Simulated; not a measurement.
# Rh2LaSi2, r2SCAN: a self-consistent calculation at fixed positions

Program: an electronic-structure code (development build), plane waves with its own PAW datasets. The cell is a known structure type with other elements put in, at an estimated volume. It was generated, and needn't be a real material.

## Input

Lengths are in Å, energies in eV and positions fractional. Keys for the starting density, mixing and convergence are left out.

```yaml
crystal:
  lattice:
    - [0.0, 4.124909, 0.0]
    - [4.124909, 0.0, 0.0]
    - [2.062455, 2.062455, -5.083335]
  atoms:
    - { symbol: Rh, position: [0.75, 0.25, 0.5] }
    - { symbol: Rh, position: [0.25, 0.75, 0.5] }
    - { symbol: La, position: [0.0, 0.0, 0.0] }
    - { symbol: Si, position: [0.377, 0.377, 0.246] }
    - { symbol: Si, position: [0.623, 0.623, 0.754] }
kpoints:
  mp_grid: { grid: [5, 5, 4], shift: [0.0, 0.0, 0.0] }
magnetization:
  spin_polarized: false
scf:
  occupations: { method: fermi_dirac }
  lower_state_search: "off"
hamiltonian:
  pseudopotentials: { kind: paw }
  xc: r2scan
basis:
  ecutwfc: 500
```

## Result

- Free energy: -20378.9780 eV per cell, -4075.7956 eV per atom (its zero depends on the PAW datasets)
- Energy extrapolated to zero smearing: -20378.9316 eV per cell
- Valence electrons: 53
- k-points at the start of the run: 33
- Spin: not polarised

Electrons near each atom are the smooth valence density's integral over a sphere (radii in Å: Rh 1.40, La 1.40, Si 1.40). The spheres may overlap, only waves up to 11 Å⁻¹ are summed, and the values aren't ionic charges.

| Atom | Electrons |
|---|---|
| Rh 1 | 16.52 |
| Rh 2 | 16.52 |
| La 3 | 8.25 |
| Si 4 | 3.78 |
| Si 5 | 3.78 |

Long-wave Fourier components of the smooth valence density, as its integral over the cell times exp(-iG·r), in electrons:

| h k l | d, Å | Re | Im |
|---|---|---|---|
| 0 0 1 | 5.083 | -21.1 | 0.00 |
| 0 1 0 | 3.822 | 3.03 | 0.00 |
| 0 1 1 | 3.822 | 3.03 | 0.00 |
| 1 0 0 | 3.822 | 3.03 | 0.00 |
| 1 0 1 | 3.822 | 3.03 | 0.00 |
| 1 1 1 | 2.917 | -15.3 | 0.00 |
| 1 -1 0 | 2.917 | -15.3 | 0.00 |
| 0 1 2 | 2.619 | 3.95 | 0.00 |
| 0 1 -1 | 2.619 | 3.95 | 0.00 |
| 1 0 2 | 2.619 | 3.95 | 0.00 |
| 1 0 -1 | 2.619 | 3.95 | 0.00 |
| 0 0 2 | 2.542 | 19.8 | 0.00 |
| 1 -1 1 | 2.530 | 21.0 | 0.00 |
| 1 1 0 | 2.530 | 21.0 | 0.00 |

This state isn't known to be the ground state.
